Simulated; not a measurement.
# Br4Fe4O4, PBE +U: a self-consistent calculation at fixed positions

Program: an electronic-structure code (development build), plane waves with its own PAW datasets. The cell is a known structure type with other elements put in, at an estimated volume. It was generated, and needn't be a real material.

## Input

Lengths are in Å, energies in eV and positions fractional. Keys for the starting density, mixing and convergence are left out.

```yaml
crystal:
  lattice:
    - [3.47404444, 3.47404444, 0.0]
    - [0.0, 3.47404444, 7.97185444]
    - [3.47404444, 0.0, 7.97185444]
  atoms:
    - { symbol: Br, position: [0.4255, 0.8245, 0.8245], spin: 0.0 }
    - { symbol: Br, position: [0.9255, 0.3245, 0.3245], spin: 0.0 }
    - { symbol: Br, position: [0.0745, 0.6755, 0.6755], spin: 0.0 }
    - { symbol: Br, position: [0.5745, 0.1755, 0.1755], spin: 0.0 }
    - { symbol: Fe, position: [0.147, 0.103, 0.103], spin: 4.0 }
    - { symbol: Fe, position: [0.647, 0.603, 0.603], spin: 4.0 }
    - { symbol: Fe, position: [0.353, 0.397, 0.397], spin: -4.0 }
    - { symbol: Fe, position: [0.853, 0.897, 0.897], spin: -4.0 }
    - { symbol: O, position: [0.0, 0.25, 0.75], spin: 0.0 }
    - { symbol: O, position: [0.5, 0.75, 0.25], spin: 0.0 }
    - { symbol: O, position: [0.0, 0.75, 0.25], spin: 0.0 }
    - { symbol: O, position: [0.5, 0.25, 0.75], spin: 0.0 }
kpoints:
  mp_grid: { grid: [4, 4, 4], shift: [0.0, 0.0, 0.0] }
magnetization:
  spin_polarized: true
scf:
  occupations: { method: gaussian, width: 0.0748 }
hamiltonian:
  pseudopotentials: { kind: paw }
  xc: pbe
  hubbard:
    projectors: all-electron-ortho-atomic
    sites: [{ species: Fe, l: d, u_eff: 5.68 }]
basis:
  ecutwfc: 420
```

## Result

- Free energy: -31308.5081 eV per cell, -2609.0423 eV per atom (its zero depends on the PAW datasets)
- Energy extrapolated to zero smearing: -31308.5031 eV per cell
- Valence electrons: 116
- k-points at the start of the run: 36 (the crystal's symmetry wasn't imposed)
- Spin: collinear
- Total spin moment of the cell: about 2.0 μB

Electrons near each atom are the smooth valence density's integral over a sphere (radii in Å: Br 1.40, Fe 1.40, O 0.95). The spheres may overlap, only waves up to 11 Å⁻¹ are summed, and the values aren't ionic charges. The spin moments are the program's own, from other spheres that don't overlap.

| Atom | Electrons | Spin moment, μB |
|---|---|---|
| Br 1 | 6.20 | -0.04 |
| Br 2 | 6.20 | -0.04 |
| Br 3 | 6.19 | 0.06 |
| Br 4 | 6.19 | 0.06 |
| Fe 5 | 14.81 | 3.60 |
| Fe 6 | 14.81 | 3.60 |
| Fe 7 | 14.80 | -3.60 |
| Fe 8 | 14.80 | -3.60 |
| O 9 | 5.35 | 0.48 |
| O 10 | 5.35 | 0.48 |
| O 11 | 5.35 | 0.48 |
| O 12 | 5.35 | 0.48 |

Long-wave Fourier components of the smooth valence density, as its integral over the cell times exp(-iG·r), in electrons:

| h k l | d, Å | Re | Im |
|---|---|---|---|
| 0 1 1 | 7.972 | 24.9 | 0.00 |
| 0 2 2 | 3.986 | -28.2 | 0.00 |
| 1 2 1 | 3.185 | -34.3 | -0.01 |
| 1 0 -1 | 3.185 | 34.3 | -0.01 |
| 1 1 2 | 3.185 | -34.3 | -0.01 |
| 1 -1 0 | 3.185 | 34.3 | -0.01 |
| 0 3 3 | 2.657 | -6.63 | 0.02 |
| 1 2 3 | 2.619 | -29.9 | 0.00 |
| 1 3 2 | 2.619 | -29.9 | 0.00 |
| 1 -2 -1 | 2.619 | 29.9 | 0.00 |
| 1 -1 -2 | 2.619 | 29.9 | 0.00 |
| 0 1 -1 | 2.457 | 32.2 | 0.00 |
| 2 1 1 | 2.457 | -32.2 | 0.00 |
| 0 0 2 | 2.348 | -7.44 | 0.00 |

This state isn't known to be the ground state.
